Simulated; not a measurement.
# Pd4As8, r2SCAN: a self-consistent calculation at fixed positions

Program: an electronic-structure code (development build), plane waves with its own PAW datasets. The cell is strained, with displaced atoms. It was generated, and needn't be a real material.

## Input

Lengths are in Å, energies in eV and positions fractional. Keys for the starting density, mixing and convergence are left out.

```yaml
crystal:
  lattice:
    - [6.034938, -0.011335, -0.061552]
    - [-0.011335, 5.965132, -0.056898]
    - [-0.061552, -0.056898, 6.00661]
  atoms:
    - { symbol: Pd, position: [0.985946, 0.000307, 0.005221] }
    - { symbol: Pd, position: [0.477697, 0.036036, 0.406857] }
    - { symbol: Pd, position: [0.527173, 0.488284, 0.016576] }
    - { symbol: Pd, position: [0.972014, 0.499933, 0.515329] }
    - { symbol: As, position: [0.388126, 0.394938, 0.398684] }
    - { symbol: As, position: [0.107366, 0.624659, 0.898624] }
    - { symbol: As, position: [0.861068, 0.092821, 0.601489] }
    - { symbol: As, position: [0.632661, 0.831526, 0.157549] }
    - { symbol: As, position: [0.576533, 0.624714, 0.645304] }
    - { symbol: As, position: [0.883781, 0.414175, 0.099647] }
    - { symbol: As, position: [0.068376, 0.921257, 0.339614] }
    - { symbol: As, position: [0.412326, 0.086969, 0.882472] }
kpoints:
  mp_grid: { grid: [3, 3, 3], shift: [0.0, 0.5, 0.5] }
magnetization:
  spin_polarized: false
scf:
  occupations: { method: fermi_dirac, width: 0.0529 }
  lower_state_search: "off"
hamiltonian:
  pseudopotentials: { kind: paw }
  xc: r2scan
basis:
  ecutwfc: 500
```

## Result

- Free energy: -66858.5950 eV per cell, -5571.5496 eV per atom (its zero depends on the PAW datasets)
- Energy extrapolated to zero smearing: -66858.5729 eV per cell
- Valence electrons: 192
- k-points at the start of the run: 14
- Spin: not polarised

Electrons near each atom are the smooth valence density's integral over a sphere (radii in Å: Pd 1.40, As 1.40). The spheres may overlap, only waves up to 11 Å⁻¹ are summed, and the values aren't ionic charges.

| Atom | Electrons |
|---|---|
| Pd 1 | 17.76 |
| Pd 2 | 17.82 |
| Pd 3 | 17.81 |
| Pd 4 | 17.35 |
| As 5 | 14.43 |
| As 6 | 14.31 |
| As 7 | 14.20 |
| As 8 | 14.60 |
| As 9 | 14.20 |
| As 10 | 14.46 |
| As 11 | 14.58 |
| As 12 | 13.87 |

Long-wave Fourier components of the smooth valence density, as the integral over the cell of the density times exp(-iG·r), in electrons:

| h k l | d, Å | Re | Im |
|---|---|---|---|
| 1 0 0 | 6.034 | -1.15 | 10.4 |
| 0 0 1 | 6.005 | 4.57 | -12.2 |
| 0 1 0 | 5.964 | -0.49 | 2.63 |
| 1 0 -1 | 4.301 | 1.62 | -1.12 |
| 0 1 -1 | 4.273 | -2.52 | 16.8 |
| 1 -1 0 | 4.250 | 7.24 | -6.22 |
| 1 1 0 | 4.233 | 1.11 | 0.80 |
| 1 0 1 | 4.213 | 3.63 | 4.40 |
| 0 1 1 | 4.192 | -2.44 | -1.61 |
| 1 1 -1 | 3.506 | 13.9 | -10.2 |
| 1 -1 -1 | 3.471 | 13.0 | -0.68 |
| 1 -1 1 | 3.468 | 4.91 | -12.2 |
| 1 1 1 | 3.415 | 12.6 | 0.04 |
| 2 0 0 | 3.017 | 63.8 | 8.41 |

This state isn't known to be the ground state.
